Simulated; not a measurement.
# EuAg4In8, r2SCAN: a self-consistent calculation at fixed positions

Program: an electronic-structure code (development build), plane waves with its own PAW datasets. The cell is strained, with displaced atoms. It was generated, and needn't be a real material.

## Input

Lengths are in Å, energies in eV and positions fractional. Keys for the starting density, mixing and convergence are left out.

```yaml
crystal:
  lattice:
    - [-0.006796, 0.004085, 5.753863]
    - [4.884614, -4.892058, 2.867663]
    - [4.894588, 4.895235, -2.879241]
  atoms:
    - { symbol: Eu, position: [0.090224, 0.980013, 0.013952] }
    - { symbol: Ag, position: [0.446581, 0.032156, 0.5037] }
    - { symbol: Ag, position: [0.455115, 0.495781, 0.927824] }
    - { symbol: Ag, position: [0.014476, 0.019062, 0.512107] }
    - { symbol: Ag, position: [0.013791, 0.509307, 0.005249] }
    - { symbol: In, position: [0.025576, 0.355599, 0.372021] }
    - { symbol: In, position: [0.353836, 0.649124, 0.318389] }
    - { symbol: In, position: [0.992642, 0.675935, 0.660152] }
    - { symbol: In, position: [0.655874, 0.345744, 0.679837] }
    - { symbol: In, position: [0.474463, 0.749111, 0.78078] }
    - { symbol: In, position: [0.270381, 0.248965, 0.788897] }
    - { symbol: In, position: [0.56624, 0.207887, 0.270915] }
    - { symbol: In, position: [0.785592, 0.77587, 0.240744] }
kpoints:
  mp_grid: { grid: [4, 3, 3], shift: [0.0, 0.5, 0.0] }
magnetization:
  spin_polarized: false
scf:
  occupations: { method: gaussian, width: 0.0515 }
  lower_state_search: standard
hamiltonian:
  pseudopotentials: { kind: paw }
  xc: r2scan
basis:
  ecutwfc: 500
```

## Result

- Free energy: -84081.4125 eV per cell, -6467.8010 eV per atom (its zero depends on the PAW datasets)
- Energy extrapolated to zero smearing: -84081.4054 eV per cell
- Valence electrons: 197
- k-points at the start of the run: 19
- Spin: not polarised

Electrons near each atom are the smooth valence density's integral over a sphere (radii in Å: Eu 1.40, Ag 1.40, In 1.40). The spheres may overlap, only waves up to 11 Å⁻¹ are summed, and the values aren't ionic charges.

| Atom | Electrons |
|---|---|
| Eu 1 | 14.73 |
| Ag 2 | 18.25 |
| Ag 3 | 18.57 |
| Ag 4 | 18.33 |
| Ag 5 | 18.22 |
| In 6 | 11.55 |
| In 7 | 11.51 |
| In 8 | 11.60 |
| In 9 | 11.64 |
| In 10 | 11.71 |
| In 11 | 11.73 |
| In 12 | 11.60 |
| In 13 | 11.55 |

Long-wave Fourier components of the smooth valence density, as its integral over the cell times exp(-iG·r), in electrons:

| h k l | d, Å | Re | Im |
|---|---|---|---|
| 0 0 1 | 6.921 | -6.61 | 8.42 |
| 0 1 0 | 6.917 | -6.38 | -1.89 |
| 1 0 -1 | 4.964 | -6.48 | 1.85 |
| 1 0 0 | 4.964 | 2.37 | -18.3 |
| 1 1 -1 | 4.958 | -1.44 | -3.92 |
| 1 1 0 | 4.954 | 2.58 | 2.87 |
| 0 1 -1 | 4.896 | -39.9 | 19.1 |
| 0 1 1 | 4.890 | -35.1 | 0.16 |
| 1 -1 0 | 3.487 | 6.91 | -9.74 |
| 1 -1 -1 | 3.486 | 4.18 | -5.05 |
| 1 0 -2 | 3.485 | 13.6 | 1.76 |
| 1 0 1 | 3.485 | 12.0 | -14.7 |
| 1 1 -2 | 3.484 | -1.44 | -15.4 |
| 1 1 1 | 3.480 | 11.3 | 10.7 |

This state isn't known to be the ground state.
